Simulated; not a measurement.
# S4N4C4Ho2, a composed functional: a self-consistent calculation at fixed positions

Program: an electronic-structure code (development build), plane waves with its own PAW datasets. The cell is a known structure type with other elements put in, at an estimated volume. It was generated, and needn't be a real material.

## Input

Lengths are in Å, energies in eV and positions fractional. Keys for the starting density, mixing and convergence are left out.

```yaml
crystal:
  lattice:
    - [4.783933, 3.19559, 0.0]
    - [4.783933, -3.19559, 0.0]
    - [0.112074, 0.0, -7.830677]
  atoms:
    - { symbol: S, position: [0.7378, 0.8571, 0.32446] }
    - { symbol: S, position: [0.1429, 0.2622, 0.17554] }
    - { symbol: S, position: [0.2622, 0.1429, 0.67554] }
    - { symbol: S, position: [0.8571, 0.7378, 0.82446] }
    - { symbol: "N", position: [0.7714, 0.3418, 0.5504] }
    - { symbol: "N", position: [0.6582, 0.2286, 0.9496] }
    - { symbol: "N", position: [0.2286, 0.6582, 0.4496] }
    - { symbol: "N", position: [0.3418, 0.7714, 0.0504] }
    - { symbol: C, position: [0.9764, 0.256, 0.6015] }
    - { symbol: C, position: [0.744, 0.0236, 0.8985] }
    - { symbol: C, position: [0.0236, 0.744, 0.3985] }
    - { symbol: C, position: [0.256, 0.9764, 0.1015] }
    - { symbol: Ho, position: [0.59235, 0.40765, 0.25] }
    - { symbol: Ho, position: [0.40765, 0.59235, 0.75] }
kpoints:
  mp_grid: { grid: [4, 4, 3], shift: [0.5, 0.5, 0.5] }
magnetization:
  spin_polarized: false
scf:
  occupations: { method: fermi_dirac }
  lower_state_search: "off"
hamiltonian:
  pseudopotentials: { kind: paw }
  xc:
    exchange: { pbe: { weight: 1.0, kappa: 0.733, mu: 0.207 } }
    correlation: pbesol
basis:
  ecutwfc: 420
```

## Result

- Free energy: -28776.9930 eV per cell, -2055.4995 eV per atom (its zero depends on the PAW datasets)
- Energy extrapolated to zero smearing: -28776.2788 eV per cell
- Valence electrons: 102
- k-points at the start of the run: 16
- Spin: not polarised

Electrons near each atom are the smooth valence density's integral over a sphere (radii in Å: S 1.32, N 1.02, C 1.06, Ho 1.40). The spheres may overlap, only waves up to 11 Å⁻¹ are summed, and the values aren't ionic charges.

| Atom | Electrons |
|---|---|
| S 1 | 5.69 |
| S 2 | 5.69 |
| S 3 | 5.69 |
| S 4 | 5.69 |
| N 5 | 5.38 |
| N 6 | 5.38 |
| N 7 | 5.38 |
| N 8 | 5.38 |
| C 9 | 4.89 |
| C 10 | 4.89 |
| C 11 | 4.89 |
| C 12 | 4.89 |
| Ho 13 | 18.90 |
| Ho 14 | 18.90 |

Long-wave Fourier components of the smooth valence density, as its integral over the cell times exp(-iG·r), in electrons:

| h k l | d, Å | Re | Im |
|---|---|---|---|
| 0 1 0 | 5.314 | -22.1 | 0.00 |
| 1 0 0 | 5.314 | -22.1 | 0.00 |
| 1 1 0 | 4.783 | 34.4 | 0.00 |
| 0 1 1 | 4.414 | -3.31 | 0.00 |
| 1 0 1 | 4.414 | 3.31 | 0.00 |
| 0 1 -1 | 4.381 | 18.6 | 0.00 |
| 1 0 -1 | 4.381 | -18.6 | 0.00 |
| 0 0 2 | 3.915 | -24.0 | 0.00 |
| 1 -1 0 | 3.196 | 5.38 | 0.00 |
| 0 1 2 | 3.164 | 9.33 | 0.00 |
| 1 0 2 | 3.164 | 9.33 | 0.00 |
| 0 1 -2 | 3.140 | 31.7 | 0.00 |
| 1 0 -2 | 3.140 | 31.7 | 0.00 |
| 1 1 2 | 3.051 | -32.3 | 0.00 |

This state isn't known to be the ground state.
